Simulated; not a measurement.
# O6Ba2SbBi, PBE: a self-consistent calculation at fixed positions

Program: an electronic-structure code (development build), plane waves with its own PAW datasets. The cell is strained, with displaced atoms. It was generated, and needn't be a real material.

## Input

Lengths are in Å, energies in eV and positions fractional. Keys for the starting density, mixing and convergence are left out.

```yaml
crystal:
  lattice:
    - [5.923114, -0.137396, 0.012252]
    - [2.826406, 4.980365, 0.042682]
    - [2.916043, 1.643033, 4.834498]
  atoms:
    - { symbol: O, position: [0.222321, 0.302227, 0.72961] }
    - { symbol: O, position: [0.723157, 0.247509, 0.29302] }
    - { symbol: O, position: [0.281523, 0.742537, 0.230299] }
    - { symbol: O, position: [0.776094, 0.688572, 0.278056] }
    - { symbol: O, position: [0.262019, 0.777266, 0.692557] }
    - { symbol: O, position: [0.692586, 0.294044, 0.753792] }
    - { symbol: Ba, position: [0.256046, 0.257487, 0.264495] }
    - { symbol: Ba, position: [0.756555, 0.729617, 0.725051] }
    - { symbol: Sb, position: [0.511551, 0.47125, 0.502907] }
    - { symbol: Bi, position: [0.992038, 0.005441, 0.990988] }
kpoints:
  mp_grid: { grid: [4, 4, 4], shift: [0.0, 0.0, 0.0] }
magnetization:
  spin_polarized: false
scf:
  occupations: { method: tetrahedron }
  lower_state_search: "off"
hamiltonian:
  pseudopotentials: { kind: paw }
  xc: pbe
basis:
  ecutwfc: 420
```

## Result

- Free energy: -34187.9564 eV per cell, -3418.7956 eV per atom (its zero depends on the PAW datasets)
- Valence electrons: 86
- k-points at the start of the run: 36
- Spin: not polarised

Electrons near each atom are the smooth valence density's integral over a sphere (radii in Å: O 0.95, Ba 1.40, Sb 1.40, Bi 1.40). The spheres may overlap, only waves up to 11 Å⁻¹ are summed, and the values aren't ionic charges.

| Atom | Electrons |
|---|---|
| O 1 | 5.80 |
| O 2 | 5.85 |
| O 3 | 5.68 |
| O 4 | 5.76 |
| O 5 | 5.71 |
| O 6 | 5.83 |
| Ba 7 | 7.43 |
| Ba 8 | 7.43 |
| Sb 9 | 14.45 |
| Bi 10 | 12.96 |

Long-wave Fourier components of the smooth valence density, as the integral over the cell of the density times exp(-iG·r), in electrons:

| h k l | d, Å | Re | Im |
|---|---|---|---|
| 1 0 0 | 4.916 | -2.88 | 1.05 |
| 0 0 1 | 4.816 | -6.24 | 0.68 |
| 0 1 0 | 4.743 | -5.89 | -2.37 |
| 1 1 1 | 4.735 | 0.23 | -0.14 |
| 1 0 1 | 4.221 | 20.2 | -0.39 |
| 0 1 1 | 4.162 | 20.5 | 0.89 |
| 1 1 0 | 4.093 | 20.4 | 0.28 |
| 1 -1 0 | 2.989 | 13.8 | -4.98 |
| 1 0 -1 | 2.977 | 14.4 | -1.01 |
| 2 1 1 | 2.959 | 14.4 | 0.65 |
| 1 1 2 | 2.939 | 14.2 | 0.82 |
| 0 1 -1 | 2.918 | 14.1 | 1.08 |
| 1 2 1 | 2.863 | 13.3 | 2.36 |
| 2 0 1 | 2.566 | 7.62 | 3.13 |

This state isn't known to be the ground state.
